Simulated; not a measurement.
# YKS2, PBE: a self-consistent calculation at fixed positions

Program: an electronic-structure code (development build), plane waves with its own PAW datasets. The cell matches entry 2105803 of the Crystallography Open Database, at 1.039 times its volume per atom.

## Input

Lengths are in Å, energies in eV and positions fractional. Keys for the starting density, mixing and convergence are left out.

```yaml
crystal:
  lattice:
    - [4.073125, 0.0, 0.0]
    - [-2.036563, 3.527432, 0.0]
    - [0.0, -2.351618, 7.38813]
  atoms:
    - { symbol: "Y", position: [0.5, 0.0, 0.5] }
    - { symbol: K, position: [0.0, 0.0, 0.0] }
    - { symbol: S, position: [0.23444, 0.46888, 0.70332] }
    - { symbol: S, position: [0.76556, 0.53112, 0.29668] }
kpoints:
  mp_grid: { grid: [5, 5, 3], shift: [0.0, 0.0, 0.5] }
magnetization:
  spin_polarized: false
scf:
  occupations: { method: fermi_dirac }
  lower_state_search: "off"
hamiltonian:
  pseudopotentials: { kind: paw }
  xc: pbe
basis:
  ecutwfc: 420
```

## Result

- Free energy: -7198.2361 eV per cell, -1799.5590 eV per atom (its zero depends on the PAW datasets)
- Energy extrapolated to zero smearing: -7198.2361 eV per cell
- Valence electrons: 32
- k-points at the start of the run: 24
- Spin: not polarised

Electrons near each atom are the smooth valence density's integral over a sphere (radii in Å: Y 1.40, K 1.40, S 1.32). The spheres may overlap, only waves up to 11 Å⁻¹ are summed, and the values aren't ionic charges.

| Atom | Electrons |
|---|---|
| Y 1 | 8.77 |
| K 2 | 7.85 |
| S 3 | 5.37 |
| S 4 | 5.37 |

Long-wave Fourier components of the smooth valence density, as its integral over the cell times exp(-iG·r), in electrons:

| h k l | d, Å | Re | Im |
|---|---|---|---|
| 0 0 1 | 7.388 | -4.57 | 0.00 |
| 0 0 2 | 3.694 | 6.26 | 0.00 |
| 0 1 -1 | 3.484 | 0.35 | 0.00 |
| 1 -1 0 | 3.484 | 0.35 | 0.00 |
| 1 0 0 | 3.484 | 0.35 | 0.00 |
| 0 1 0 | 3.361 | 5.10 | 0.00 |
| 1 -1 1 | 3.361 | 5.10 | 0.00 |
| 1 0 -1 | 3.361 | 5.10 | 0.00 |
| 0 1 -2 | 2.976 | 15.1 | 0.00 |
| 1 0 1 | 2.976 | 15.1 | 0.00 |
| 1 -1 -1 | 2.976 | 15.1 | 0.00 |
| 0 1 1 | 2.760 | 2.09 | 0.00 |
| 1 -1 2 | 2.760 | 2.09 | 0.00 |
| 1 0 -2 | 2.760 | 2.09 | 0.00 |

This state isn't known to be the ground state.
